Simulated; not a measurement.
# F8K2Mn2, a composed functional: a self-consistent calculation at fixed positions

Program: an electronic-structure code (development build), plane waves with its own PAW datasets. The cell is a crystal's, with a point defect. It was generated, and needn't be a real material.

## Input

Lengths are in Å, energies in eV and positions fractional. Keys for the starting density, mixing and convergence are left out.

```yaml
crystal:
  lattice:
    - [-0.074384, 7.874426, 0.101856]
    - [7.822223, -0.074384, -0.101806]
    - [3.952998, 3.820904, -6.034184]
  atoms:
    - { symbol: F, position: [0.040481, 0.072504, 0.95031] }
    - { symbol: K, position: [0.758894, 0.278155, 0.494145] }
    - { symbol: Mn, position: [0.488724, 0.452019, 0.054597] }
    - { symbol: Mn, position: [0.246186, 0.748553, 0.493314] }
    - { symbol: F, position: [0.278158, 0.370496, 0.5931] }
    - { symbol: F, position: [0.108595, 0.332642, 0.160415] }
    - { symbol: K, position: [0.136367, 0.049962, 0.633562] }
    - { symbol: F, position: [0.780826, 0.502404, 0.076726] }
    - { symbol: F, position: [0.492021, 0.876406, 0.853714] }
    - { symbol: F, position: [0.643744, 0.899852, 0.372847] }
    - { symbol: F, position: [0.649928, 0.256555, 0.850206] }
    - { symbol: F, position: [0.992969, 0.771982, 0.354842] }
kpoints:
  mp_grid: { grid: [3, 3, 3], shift: [0.0, 0.0, 0.5] }
magnetization:
  spin_polarized: false
scf:
  occupations: { method: fermi_dirac }
  lower_state_search: "off"
hamiltonian:
  pseudopotentials: { kind: paw }
  xc: { exchange: r2scan, correlation: pbe }
basis:
  ecutwfc: 500
```

## Result

- Free energy: -17348.1776 eV per cell, -1445.6815 eV per atom (its zero depends on the PAW datasets)
- Energy extrapolated to zero smearing: -17347.7973 eV per cell
- Valence electrons: 104
- k-points at the start of the run: 14
- Spin: not polarised

Electrons near each atom are the smooth valence density's integral over a sphere (radii in Å: F 0.96, K 1.40, Mn 1.40). The spheres may overlap, only waves up to 11 Å⁻¹ are summed, and the values aren't ionic charges.

| Atom | Electrons |
|---|---|
| F 1 | 6.46 |
| K 2 | 7.81 |
| Mn 3 | 13.24 |
| Mn 4 | 13.32 |
| F 5 | 6.57 |
| F 6 | 6.57 |
| K 7 | 7.84 |
| F 8 | 6.59 |
| F 9 | 6.56 |
| F 10 | 6.49 |
| F 11 | 6.57 |
| F 12 | 6.50 |

Long-wave Fourier components of the smooth valence density, as the integral over the cell of the density times exp(-iG·r), in electrons:

| h k l | d, Å | Re | Im |
|---|---|---|---|
| 1 0 0 | 6.671 | -3.76 | -7.31 |
| 0 1 1 | 6.640 | -5.53 | -3.93 |
| 1 0 1 | 6.516 | -5.62 | 8.35 |
| 0 1 0 | 6.486 | -4.69 | -5.58 |
| 0 0 1 | 6.031 | -3.18 | -2.18 |
| 1 -1 0 | 5.599 | 1.28 | -2.17 |
| 1 1 1 | 5.497 | 4.93 | -4.42 |
| 1 -1 -1 | 4.181 | 18.8 | -0.54 |
| 1 1 2 | 4.063 | 20.0 | -2.27 |
| 1 1 0 | 4.062 | 20.4 | -3.33 |
| 1 -1 1 | 4.030 | 20.7 | -6.80 |
| 2 0 1 | 3.936 | 35.2 | -3.76 |
| 0 2 1 | 3.910 | 36.8 | -1.16 |
| 1 0 -1 | 3.619 | -16.4 | 20.2 |

This state isn't known to be the ground state. Spin polarisation was switched off, and a magnetic state may lie much lower.
